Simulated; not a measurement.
# Tb3InNH2BaGa2, r2SCAN: a self-consistent calculation at fixed positions

Program: an electronic-structure code (development build), plane waves with its own PAW datasets. The cell is a stack of two films. It was generated, and needn't be a real material.

## Input

Lengths are in Å, energies in eV and positions fractional. Keys for the starting density, mixing and convergence are left out.

```yaml
crystal:
  lattice:
    - [4.760051, -0.095717, -0.016179]
    - [0.099513, -4.768603, -0.056362]
    - [-0.032613, 0.109277, 9.451187]
  atoms:
    - { symbol: Tb, position: [0.000196, 0.743618, 0.389385] }
    - { symbol: Tb, position: [0.037313, 0.244154, 0.127001] }
    - { symbol: Tb, position: [0.511649, 0.72345, 0.135247] }
    - { symbol: In, position: [0.524758, 0.248727, 0.400562] }
    - { symbol: "N", position: [0.042961, 0.768296, 0.146541] }
    - { symbol: H, position: [0.791636, 0.5382, 0.933348] }
    - { symbol: H, position: [0.769295, 0.2729, 0.638505] }
    - { symbol: Ba, position: [0.324901, 0.375827, 0.782228] }
    - { symbol: Ga, position: [0.802522, 0.858271, 0.905827] }
    - { symbol: Ga, position: [0.786197, 0.926354, 0.643549] }
kpoints:
  mp_grid: { grid: [4, 4, 2], shift: [0.5, 0.0, 0.0] }
magnetization:
  spin_polarized: false
scf:
  occupations: { method: gaussian, width: 0.1643 }
  lower_state_search: standard
hamiltonian:
  pseudopotentials: { kind: paw }
  xc: r2scan
basis:
  ecutwfc: 500
```

## Result

- Free energy: -49431.1277 eV per cell, -4943.1128 eV per atom (its zero depends on the PAW datasets)
- Energy extrapolated to zero smearing: -49431.0517 eV per cell
- Valence electrons: 113
- k-points at the start of the run: 16
- Spin: not polarised

Electrons near each atom are the smooth valence density's integral over a sphere (radii in Å: Tb 1.40, In 1.40, N 1.02, H 0.66, Ba 1.40, Ga 1.40). The spheres may overlap, only waves up to 11 Å⁻¹ are summed, and the values aren't ionic charges.

| Atom | Electrons |
|---|---|
| Tb 1 | 16.87 |
| Tb 2 | 16.92 |
| Tb 3 | 16.99 |
| In 4 | 11.47 |
| N 5 | 4.89 |
| H 6 | 0.72 |
| H 7 | 0.67 |
| Ba 8 | 7.38 |
| Ga 9 | 12.30 |
| Ga 10 | 12.19 |

Long-wave Fourier components of the smooth valence density, as its integral over the cell times exp(-iG·r), in electrons:

| h k l | d, Å | Re | Im |
|---|---|---|---|
| 0 0 1 | 9.449 | 8.15 | -22.2 |
| 0 1 0 | 4.765 | 9.77 | 17.6 |
| 1 0 0 | 4.757 | 12.4 | 15.5 |
| 0 0 2 | 4.724 | -1.22 | -8.02 |
| 0 1 -1 | 4.295 | -5.48 | -5.79 |
| 1 0 -1 | 4.259 | 12.1 | 2.23 |
| 1 0 1 | 4.239 | -11.1 | -6.88 |
| 0 1 1 | 4.215 | 0.93 | 10.9 |
| 1 1 0 | 3.437 | -7.43 | 20.4 |
| 0 1 -2 | 3.394 | 6.21 | 5.77 |
| 1 0 -2 | 3.362 | 4.28 | 4.48 |
| 1 0 2 | 3.342 | 0.57 | 6.95 |
| 0 1 2 | 3.317 | -0.79 | -1.47 |
| 1 -1 0 | 3.300 | 21.9 | 11.0 |

This state isn't known to be the ground state.
